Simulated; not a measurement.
# SrCd2Sb2, r2SCAN: a self-consistent calculation at fixed positions

Program: an electronic-structure code (development build), plane waves with its own PAW datasets. The cell is strained, with displaced atoms. It was generated, and needn't be a real material.

## Input

Lengths are in Å, energies in eV and positions fractional. Keys for the starting density, mixing and convergence are left out.

```yaml
crystal:
  lattice:
    - [2.337077, 4.042783, 0.000592]
    - [-2.332814, 4.040322, -0.002046]
    - [0.004382, -0.001394, 7.751806]
  atoms:
    - { symbol: Sr, position: [0.018341, 0.984066, 0.00394] }
    - { symbol: Cd, position: [0.336229, 0.326316, 0.631879] }
    - { symbol: Cd, position: [0.642643, 0.692223, 0.368894] }
    - { symbol: Sb, position: [0.340172, 0.332855, 0.260524] }
    - { symbol: Sb, position: [0.664985, 0.662131, 0.75159] }
kpoints:
  mp_grid: { grid: [5, 5, 3], shift: [0.0, 0.0, 0.5] }
magnetization:
  spin_polarized: false
scf:
  occupations: { method: fermi_dirac }
  lower_state_search: "off"
hamiltonian:
  pseudopotentials: { kind: paw }
  xc: r2scan
basis:
  ecutwfc: 500
```

## Result

- Free energy: -33092.8371 eV per cell, -6618.5674 eV per atom (its zero depends on the PAW datasets)
- Energy extrapolated to zero smearing: -33092.8350 eV per cell
- Valence electrons: 80
- k-points at the start of the run: 38
- Spin: not polarised

Electrons near each atom are the smooth valence density's integral over a sphere (radii in Å: Sr 1.40, Cd 1.40, Sb 1.40). The spheres may overlap, only waves up to 11 Å⁻¹ are summed, and the values aren't ionic charges.

| Atom | Electrons |
|---|---|
| Sr 1 | 8.01 |
| Cd 2 | 18.75 |
| Cd 3 | 18.76 |
| Sb 4 | 13.30 |
| Sb 5 | 13.28 |

Long-wave Fourier components of the smooth valence density, as its integral over the cell times exp(-iG·r), in electrons:

| h k l | d, Å | Re | Im |
|---|---|---|---|
| 0 0 1 | 7.752 | -17.5 | -0.11 |
| 1 0 0 | 4.045 | -23.5 | -1.71 |
| 0 1 0 | 4.042 | -18.1 | 1.19 |
| 1 1 0 | 4.042 | -20.4 | -0.22 |
| 0 0 2 | 3.876 | -18.0 | 1.35 |
| 1 0 1 | 3.588 | 17.9 | 2.04 |
| 0 1 -1 | 3.586 | 11.5 | 2.31 |
| 1 0 -1 | 3.585 | 16.7 | -0.55 |
| 1 1 -1 | 3.584 | 16.9 | -0.32 |
| 1 1 1 | 3.583 | 15.4 | -0.98 |
| 0 1 1 | 3.582 | 16.5 | -0.90 |
| 1 0 2 | 2.800 | -6.06 | -2.80 |
| 0 1 -2 | 2.799 | 36.1 | 0.04 |
| 1 1 -2 | 2.798 | -8.01 | 0.53 |

This state isn't known to be the ground state.
